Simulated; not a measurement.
# Pr2Cs2Cd2Se6, r2SCAN: a self-consistent calculation at fixed positions

Program: an electronic-structure code (development build), plane waves with its own PAW datasets. The cell is strained, with displaced atoms. It was generated, and needn't be a real material.

## Input

Lengths are in Å, energies in eV and positions fractional. Keys for the starting density, mixing and convergence are left out.

```yaml
crystal:
  lattice:
    - [4.338089, -0.002941, 0.00614]
    - [2.174361, -7.819814, -0.005356]
    - [-0.015998, -0.012145, -11.300214]
  atoms:
    - { symbol: Pr, position: [0.020451, 0.001787, 0.99902], spin: 2.0 }
    - { symbol: Pr, position: [0.004256, 0.000135, 0.505297], spin: -2.0 }
    - { symbol: Cs, position: [0.763343, 0.513599, 0.753626] }
    - { symbol: Cs, position: [0.268283, 0.481182, 0.25433] }
    - { symbol: Cd, position: [0.464921, 0.073905, 0.755794] }
    - { symbol: Cd, position: [0.523366, 0.922372, 0.243974] }
    - { symbol: Se, position: [0.06252, 0.874635, 0.744573] }
    - { symbol: Se, position: [0.944463, 0.116846, 0.246434] }
    - { symbol: Se, position: [0.393635, 0.242313, 0.944441] }
    - { symbol: Se, position: [0.615036, 0.754429, 0.448392] }
    - { symbol: Se, position: [0.606907, 0.745452, 0.056192] }
    - { symbol: Se, position: [0.377207, 0.242465, 0.549547] }
kpoints:
  mp_grid: { grid: [4, 3, 2], shift: [0.0, 0.5, 0.0] }
magnetization:
  spin_polarized: true
scf:
  occupations: { method: fermi_dirac, width: 0.085 }
hamiltonian:
  pseudopotentials: { kind: paw }
  xc: r2scan
basis:
  ecutwfc: 500
```

## Result

- Free energy: -74693.6555 eV per cell, -6224.4713 eV per atom (its zero depends on the PAW datasets)
- Energy extrapolated to zero smearing: -74693.6516 eV per cell
- Valence electrons: 180
- k-points at the start of the run: 14
- Spin: collinear
- Total spin moment of the cell: about 0.0 μB

Electrons near each atom are the smooth valence density's integral over a sphere (radii in Å: Pr 1.40, Cs 1.40, Cd 1.40, Se 1.40). The spheres may overlap, only waves up to 11 Å⁻¹ are summed, and the values aren't ionic charges. The spin moments are the program's own, from other spheres that don't overlap.

| Atom | Electrons | Spin moment, μB |
|---|---|---|
| Pr 1 | 10.36 | 2.05 |
| Pr 2 | 10.36 | -2.04 |
| Cs 3 | 6.70 | 0.00 |
| Cs 4 | 6.70 | 0.00 |
| Cd 5 | 18.84 | 0.00 |
| Cd 6 | 18.84 | 0.00 |
| Se 7 | 15.17 | 0.00 |
| Se 8 | 15.17 | 0.00 |
| Se 9 | 15.15 | -0.03 |
| Se 10 | 15.09 | 0.03 |
| Se 11 | 15.12 | -0.03 |
| Se 12 | 15.10 | 0.03 |

Long-wave Fourier components of the smooth valence density, as its integral over the cell times exp(-iG·r), in electrons:

| h k l | d, Å | Re | Im |
|---|---|---|---|
| 0 0 1 | 11.300 | 0.85 | 0.20 |
| 0 1 0 | 7.818 | 63.8 | 0.65 |
| 0 1 1 | 6.436 | 14.6 | -0.07 |
| 0 1 -1 | 6.423 | -13.9 | -1.08 |
| 0 0 2 | 5.650 | -11.5 | -1.37 |
| 0 1 2 | 4.584 | -17.1 | -2.62 |
| 0 1 -2 | 4.575 | -22.6 | 0.60 |
| 1 1 0 | 4.182 | -26.2 | -3.90 |
| 1 0 0 | 4.179 | -30.9 | -3.36 |
| 1 1 -1 | 3.925 | 22.7 | -0.17 |
| 1 0 -1 | 3.924 | -18.9 | -1.31 |
| 1 1 1 | 3.919 | -21.2 | -2.65 |
| 1 0 1 | 3.915 | 14.3 | 1.64 |
| 0 2 0 | 3.909 | -7.28 | -1.85 |

This state isn't known to be the ground state. An open f shell has many self-consistent states, and a run often ends in a higher one.
